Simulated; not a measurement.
# BrNC7H4, PBE: a self-consistent calculation at fixed positions

Program: an electronic-structure code (development build), plane waves with its own PAW datasets. The cell is a slab in vacuum. It was generated, and needn't be a real material.

## Input

Lengths are in Å, energies in eV and positions fractional. Keys for the starting density, mixing and convergence are left out.

```yaml
crystal:
  lattice:
    - [6.170245, 0.0, 0.0]
    - [0.487321, -6.074894, 0.0]
    - [0.0, 0.0, 15.42126]
  atoms:
    - { symbol: Br, position: [0.25397, 0.260561, 0.025965] }
    - { symbol: "N", position: [0.590322, 0.582391, 0.079068] }
    - { symbol: C, position: [0.068981, 0.0872, 0.232322] }
    - { symbol: C, position: [0.85671, 0.163774, 0.21316] }
    - { symbol: C, position: [0.150088, 0.878737, 0.212254] }
    - { symbol: H, position: [0.818324, 0.321894, 0.229446] }
    - { symbol: H, position: [0.29919, 0.811022, 0.232404] }
    - { symbol: C, position: [0.724801, 0.042431, 0.163105] }
    - { symbol: C, position: [0.013162, 0.748619, 0.17283] }
    - { symbol: H, position: [0.571073, 0.097992, 0.149258] }
    - { symbol: H, position: [0.089483, 0.598551, 0.155456] }
    - { symbol: C, position: [0.828164, 0.831658, 0.154251] }
    - { symbol: C, position: [0.689781, 0.68864, 0.107256] }
kpoints:
  mp_grid: { grid: [3, 3, 1], shift: [0.5, 0.0, 0.0] }
magnetization:
  spin_polarized: false
scf:
  occupations: { method: fermi_dirac }
  lower_state_search: "off"
hamiltonian:
  pseudopotentials: { kind: paw }
  xc: pbe
basis:
  ecutwfc: 420
```

## Result

- Free energy: -4978.7153 eV per cell, -382.9781 eV per atom (its zero depends on the PAW datasets)
- Energy extrapolated to zero smearing: -4978.5679 eV per cell
- Valence electrons: 44
- k-points at the start of the run: 5
- Spin: not polarised

Electrons near each atom are the smooth valence density's integral over a sphere (radii in Å: Br 1.40, N 1.02, C 1.06, H 0.66). The spheres may overlap, only waves up to 11 Å⁻¹ are summed, and the values aren't ionic charges.

| Atom | Electrons |
|---|---|
| Br 1 | 5.80 |
| N 2 | 5.63 |
| C 3 | 4.32 |
| C 4 | 4.81 |
| C 5 | 4.89 |
| H 6 | 0.98 |
| H 7 | 0.95 |
| C 8 | 4.79 |
| C 9 | 5.16 |
| H 10 | 0.97 |
| H 11 | 0.94 |
| C 12 | 5.11 |
| C 13 | 5.49 |

Long-wave Fourier components of the smooth valence density, as its integral over the cell times exp(-iG·r), in electrons:

| h k l | d, Å | Re | Im |
|---|---|---|---|
| 0 0 1 | 15.421 | 23.8 | -30.8 |
| 0 0 2 | 7.711 | -8.18 | -25.4 |
| 1 0 0 | 6.151 | 6.69 | 4.47 |
| 0 1 0 | 6.075 | 6.57 | 2.94 |
| 1 0 1 | 5.713 | 4.65 | -6.25 |
| 1 0 -1 | 5.713 | -6.72 | 10.7 |
| 0 1 1 | 5.652 | 3.56 | -6.98 |
| 0 1 -1 | 5.652 | -5.42 | 9.79 |
| 0 0 3 | 5.140 | -13.7 | -1.15 |
| 1 0 2 | 4.808 | -2.99 | -5.38 |
| 1 0 -2 | 4.808 | -19.0 | -1.96 |
| 0 1 2 | 4.772 | -3.90 | -5.37 |
| 0 1 -2 | 4.772 | -17.6 | -1.14 |
| 1 1 0 | 4.506 | 2.41 | 0.18 |

This state isn't known to be the ground state.
